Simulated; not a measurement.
# Ni2ScGa, PBE: a self-consistent calculation at fixed positions

Program: an electronic-structure code (development build), plane waves with its own PAW datasets. The cell is a known structure type with other elements put in, at an estimated volume, with no exact symmetry. It was generated, and needn't be a real material.

## Input

Lengths are in Å, energies in eV and positions fractional. Keys for the starting density, mixing and convergence are left out.

```yaml
crystal:
  lattice:
    - [-0.078922, 2.92554, 3.077643]
    - [3.032404, -0.075011, 3.073731]
    - [3.004142, 2.893367, -0.046749]
  atoms:
    - { symbol: Ni, position: [0.310802, 0.229947, 0.266279], spin: 1.11, spin_axis: [0.0, 0.0, 1.0] }
    - { symbol: Ni, position: [0.764534, 0.767813, 0.733541], spin: 1.11, spin_axis: [1.0, 0.0, 0.0] }
    - { symbol: Sc, position: [0.523205, 0.503832, 0.484479] }
    - { symbol: Ga, position: [0.933138, 0.959344, 0.114189] }
kpoints:
  mp_grid: { grid: [5, 5, 5], shift: [0.5, 0.0, 0.5] }
magnetization:
  noncollinear: true
  spin_orbit: false
scf:
  occupations: { method: fermi_dirac }
hamiltonian:
  pseudopotentials: { kind: paw }
  xc: pbe
basis:
  ecutwfc: 420
```

## Result

The moments were held by a constraint that the input above leaves out: spin_locking {"lock_directions": true}.

- Free energy: -17599.4758 eV per cell, -4399.8690 eV per atom (its zero depends on the PAW datasets)
- Energy extrapolated to zero smearing: -17599.4337 eV per cell
- Valence electrons: 60
- k-points at the start of the run: 63
- Spin: spinor wavefunctions, with every site's spin moment under 0.01 μB

Electrons near each atom are the smooth valence density's integral over a sphere (radii in Å: Ni 1.38, Sc 1.40, Ga 1.40). The spheres may overlap, only waves up to 11 Å⁻¹ are summed, and the values aren't ionic charges.

| Atom | Electrons |
|---|---|
| Ni 1 | 17.83 |
| Ni 2 | 17.88 |
| Sc 3 | 9.89 |
| Ga 4 | 12.55 |

Long-wave Fourier components of the smooth valence density, as the integral over the cell of the density times exp(-iG·r), in electrons:

| h k l | d, Å | Re | Im |
|---|---|---|---|
| 1 0 0 | 3.546 | -2.29 | 6.10 |
| 0 1 0 | 3.542 | 5.84 | 2.70 |
| 0 0 1 | 3.494 | -2.75 | -7.17 |
| 1 1 1 | 3.424 | 6.35 | -0.76 |
| 1 1 0 | 3.099 | -13.3 | 11.1 |
| 0 1 1 | 3.056 | -12.9 | -3.87 |
| 1 0 1 | 2.945 | -10.6 | 3.20 |
| 1 0 -1 | 2.194 | 29.4 | 0.27 |
| 1 -1 0 | 2.160 | 32.5 | -4.54 |
| 1 2 1 | 2.158 | 33.2 | -3.77 |
| 0 1 -1 | 2.151 | 30.1 | 5.60 |
| 2 1 1 | 2.119 | 29.8 | -7.77 |
| 1 1 2 | 2.084 | 29.9 | -9.54 |
| 1 1 -1 | 1.867 | -1.00 | 7.05 |
